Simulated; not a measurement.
# F6K3V, r2SCAN: a self-consistent calculation at fixed positions

Program: an electronic-structure code (development build), plane waves with its own PAW datasets. The cell is a known structure type with other elements put in, then strained and with its atoms displaced. It was generated, and needn't be a real material.

## Input

Lengths are in Å, energies in eV and positions fractional. Keys for the starting density, mixing and convergence are left out.

```yaml
crystal:
  lattice:
    - [-0.018646, 4.115854, 4.12779]
    - [4.150674, -0.070517, 4.179662]
    - [4.281384, 4.298436, -0.201227]
  atoms:
    - { symbol: F, position: [0.751756, 0.235549, 0.236522] }
    - { symbol: F, position: [0.23232, 0.793969, 0.221952] }
    - { symbol: F, position: [0.228374, 0.760806, 0.782985] }
    - { symbol: F, position: [0.760066, 0.223052, 0.775334] }
    - { symbol: F, position: [0.239491, 0.222162, 0.780753] }
    - { symbol: F, position: [0.777382, 0.761379, 0.216356] }
    - { symbol: K, position: [0.510867, 0.509313, 0.500149] }
    - { symbol: V, position: [0.00799, 0.994853, 0.005595] }
    - { symbol: K, position: [0.263027, 0.26226, 0.240058] }
    - { symbol: K, position: [0.760317, 0.75558, 0.730758] }
kpoints:
  mp_grid: { grid: [4, 4, 4], shift: [0.0, 0.5, 0.0] }
magnetization:
  spin_polarized: true
  magnetic_field: 196.09
scf:
  occupations: { method: fermi_dirac, width: 0.0339 }
hamiltonian:
  pseudopotentials: { kind: paw }
  xc: r2scan
basis:
  ecutwfc: 500
```

## Result

- Free energy: -12416.6095 eV per cell, -1241.6609 eV per atom (its zero depends on the PAW datasets)
- Energy extrapolated to zero smearing: -12416.6095 eV per cell
- Valence electrons: 82
- k-points at the start of the run: 32
- Spin: collinear
- Total spin moment of the cell: about 2.0 μB

Electrons near each atom are the smooth valence density's integral over a sphere (radii in Å: F 0.96, K 1.40, V 1.40). The spheres may overlap, only waves up to 11 Å⁻¹ are summed, and the values aren't ionic charges. The spin moments are the program's own, from other spheres that don't overlap.

| Atom | Electrons | Spin moment, μB |
|---|---|---|
| F 1 | 6.76 | 0.01 |
| F 2 | 6.78 | 0.01 |
| F 3 | 6.77 | 0.01 |
| F 4 | 6.75 | 0.01 |
| F 5 | 6.75 | 0.01 |
| F 6 | 6.77 | 0.01 |
| K 7 | 8.18 | 0.00 |
| V 8 | 12.87 | 1.48 |
| K 9 | 7.80 | 0.00 |
| K 10 | 7.80 | 0.00 |

Long-wave Fourier components of the smooth valence density, as its integral over the cell times exp(-iG·r), in electrons:

| h k l | d, Å | Re | Im |
|---|---|---|---|
| 0 0 1 | 5.094 | 9.85 | -0.46 |
| 0 1 0 | 4.889 | 8.67 | 0.65 |
| 1 0 0 | 4.811 | 6.93 | 0.00 |
| 1 1 1 | 4.783 | 7.14 | 0.34 |
| 1 1 0 | 4.247 | 16.5 | 1.26 |
| 1 0 1 | 4.236 | 16.5 | -2.46 |
| 0 1 1 | 4.222 | 16.4 | -0.05 |
| 0 1 -1 | 3.091 | 14.0 | -0.26 |
| 1 0 -1 | 3.047 | 13.3 | -2.67 |
| 1 1 2 | 3.028 | 12.9 | 0.00 |
| 1 -1 0 | 2.954 | 12.7 | -3.40 |
| 1 2 1 | 2.945 | 12.1 | -3.74 |
| 2 1 1 | 2.914 | 11.8 | -1.60 |
| 1 1 -1 | 2.633 | 3.12 | 0.81 |

This state isn't known to be the ground state.
